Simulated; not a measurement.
# Cd8Na3W, PBE: a self-consistent calculation at fixed positions

Program: an electronic-structure code (development build), plane waves with its own PAW datasets. The cell is a crystal's, with a point defect. It was generated, and needn't be a real material.

## Input

Lengths are in Å, energies in eV and positions fractional. Keys for the starting density, mixing and convergence are left out.

```yaml
crystal:
  lattice:
    - [-4.120989, -0.009926, 4.106603]
    - [4.113927, -0.006197, 4.099541]
    - [0.003729, 8.21622, -0.016123]
  atoms:
    - { symbol: Cd, position: [0.005911, 0.251871, 0.61378] }
    - { symbol: Cd, position: [0.498363, 0.749004, 0.116172] }
    - { symbol: Cd, position: [0.241729, 0.488489, 0.873736] }
    - { symbol: Cd, position: [0.754458, 0.012085, 0.374872] }
    - { symbol: Cd, position: [0.247515, 0.010217, 0.371507] }
    - { symbol: Cd, position: [0.742711, 0.499047, 0.88126] }
    - { symbol: Cd, position: [0.016131, 0.750718, 0.628032] }
    - { symbol: Cd, position: [0.506541, 0.252319, 0.130573] }
    - { symbol: Na, position: [0.009307, 0.992482, 0.995629] }
    - { symbol: W, position: [0.492461, 0.49313, 0.501108] }
    - { symbol: Na, position: [0.009665, 0.503438, 0.245432] }
    - { symbol: Na, position: [0.514662, 0.000339, 0.752744] }
kpoints:
  mp_grid: { grid: [3, 3, 3], shift: [0.5, 0.0, 0.0] }
magnetization:
  spin_polarized: false
scf:
  occupations: { method: fermi_dirac }
  lower_state_search: "off"
hamiltonian:
  pseudopotentials: { kind: paw }
  xc: pbe
basis:
  ecutwfc: 420
```

## Result

- Free energy: -80875.9965 eV per cell, -6739.6664 eV per atom (its zero depends on the PAW datasets)
- Energy extrapolated to zero smearing: -80875.8548 eV per cell
- Valence electrons: 201
- k-points at the start of the run: 14
- Spin: not polarised

Electrons near each atom are the smooth valence density's integral over a sphere (radii in Å: Cd 1.40, Na 1.40, W 1.40). The spheres may overlap, only waves up to 11 Å⁻¹ are summed, and the values aren't ionic charges.

| Atom | Electrons |
|---|---|
| Cd 1 | 18.80 |
| Cd 2 | 18.79 |
| Cd 3 | 18.79 |
| Cd 4 | 18.77 |
| Cd 5 | 18.78 |
| Cd 6 | 18.78 |
| Cd 7 | 18.77 |
| Cd 8 | 18.81 |
| Na 9 | 8.27 |
| W 10 | 11.83 |
| Na 11 | 8.28 |
| Na 12 | 8.27 |

Long-wave Fourier components of the smooth valence density, as its integral over the cell times exp(-iG·r), in electrons:

| h k l | d, Å | Re | Im |
|---|---|---|---|
| 0 0 1 | 8.216 | -3.61 | -0.82 |
| 1 0 0 | 5.818 | -2.77 | -2.68 |
| 0 1 0 | 5.808 | -4.12 | -3.84 |
| 1 0 -1 | 4.756 | -31.5 | -28.5 |
| 0 1 -1 | 4.747 | -26.7 | 35.2 |
| 1 0 1 | 4.740 | -29.2 | 33.2 |
| 0 1 1 | 4.738 | -32.2 | -27.8 |
| 1 -1 0 | 4.117 | 2.05 | 0.33 |
| 0 0 2 | 4.108 | 4.79 | 0.30 |
| 1 1 0 | 4.103 | 4.00 | 1.85 |
| 1 -1 -1 | 3.682 | -0.25 | -1.61 |
| 1 -1 1 | 3.680 | -2.45 | -1.45 |
| 1 1 -1 | 3.676 | -2.37 | -0.38 |
| 1 1 1 | 3.665 | -3.90 | -2.85 |

This state isn't known to be the ground state.
